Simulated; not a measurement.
# SmO4BrBi2, a composed functional: a self-consistent calculation at fixed positions

Program: an electronic-structure code (development build), plane waves with its own PAW datasets. The cell is a known structure type with other elements put in, then strained and with its atoms displaced. It was generated, and needn't be a real material.

## Input

Lengths are in Å, energies in eV and positions fractional. Keys for the starting density, mixing and convergence are left out.

```yaml
crystal:
  lattice:
    - [3.74986, -0.022653, 0.006558]
    - [-0.022653, 3.973099, -0.074042]
    - [0.015476, -0.17474, 9.362581]
  atoms:
    - { symbol: Sm, position: [0.997297, 0.991437, 0.007017] }
    - { symbol: O, position: [0.538722, 0.999858, 0.825694] }
    - { symbol: O, position: [0.972473, 0.515692, 0.843529] }
    - { symbol: O, position: [0.491512, 0.969232, 0.155492] }
    - { symbol: O, position: [0.010428, 0.502764, 0.156291] }
    - { symbol: Br, position: [0.989363, 0.03924, 0.48634] }
    - { symbol: Bi, position: [0.522507, 0.51931, 0.733907] }
    - { symbol: Bi, position: [0.462047, 0.512278, 0.268037] }
kpoints:
  mp_grid: { grid: [5, 5, 2], shift: [0.5, 0.5, 0.0] }
magnetization:
  spin_polarized: false
scf:
  occupations: { method: fermi_dirac }
  lower_state_search: "off"
hamiltonian:
  pseudopotentials: { kind: paw }
  xc:
    exchange: { pbe: { weight: 1.0, kappa: 0.542, mu: 0.1248 } }
    correlation: lyp
basis:
  ecutwfc: 420
```

## Result

- Free energy: -37505.5467 eV per cell, -4688.1933 eV per atom (its zero depends on the PAW datasets)
- Energy extrapolated to zero smearing: -37505.1746 eV per cell
- Valence electrons: 77
- k-points at the start of the run: 26
- Spin: not polarised

Electrons near each atom are the smooth valence density's integral over a sphere (radii in Å: Sm 1.40, O 0.95, Br 1.40, Bi 1.40). The spheres may overlap, only waves up to 11 Å⁻¹ are summed, and the values aren't ionic charges.

| Atom | Electrons |
|---|---|
| Sm 1 | 13.73 |
| O 2 | 5.71 |
| O 3 | 5.75 |
| O 4 | 5.71 |
| O 5 | 5.76 |
| Br 6 | 6.06 |
| Bi 7 | 13.01 |
| Bi 8 | 12.91 |

Long-wave Fourier components of the smooth valence density, as its integral over the cell times exp(-iG·r), in electrons:

| h k l | d, Å | Re | Im |
|---|---|---|---|
| 0 0 1 | 9.358 | 17.8 | -0.80 |
| 0 0 2 | 4.679 | -14.1 | -0.55 |
| 0 1 0 | 3.971 | -4.75 | 3.06 |
| 1 0 0 | 3.750 | -4.14 | 1.03 |
| 0 1 -1 | 3.705 | 8.14 | 2.57 |
| 0 1 1 | 3.607 | 8.03 | 1.83 |
| 1 0 1 | 3.484 | 3.25 | -0.43 |
| 1 0 -1 | 3.477 | 14.2 | 1.89 |
| 0 0 3 | 3.119 | -7.05 | -3.74 |
| 0 1 -2 | 3.085 | 25.9 | -1.43 |
| 0 1 2 | 2.973 | 26.2 | -3.06 |
| 1 0 2 | 2.930 | 25.1 | 0.46 |
| 1 0 -2 | 2.922 | 28.0 | 0.16 |
| 1 -1 0 | 2.742 | 7.32 | 3.18 |

This state isn't known to be the ground state.
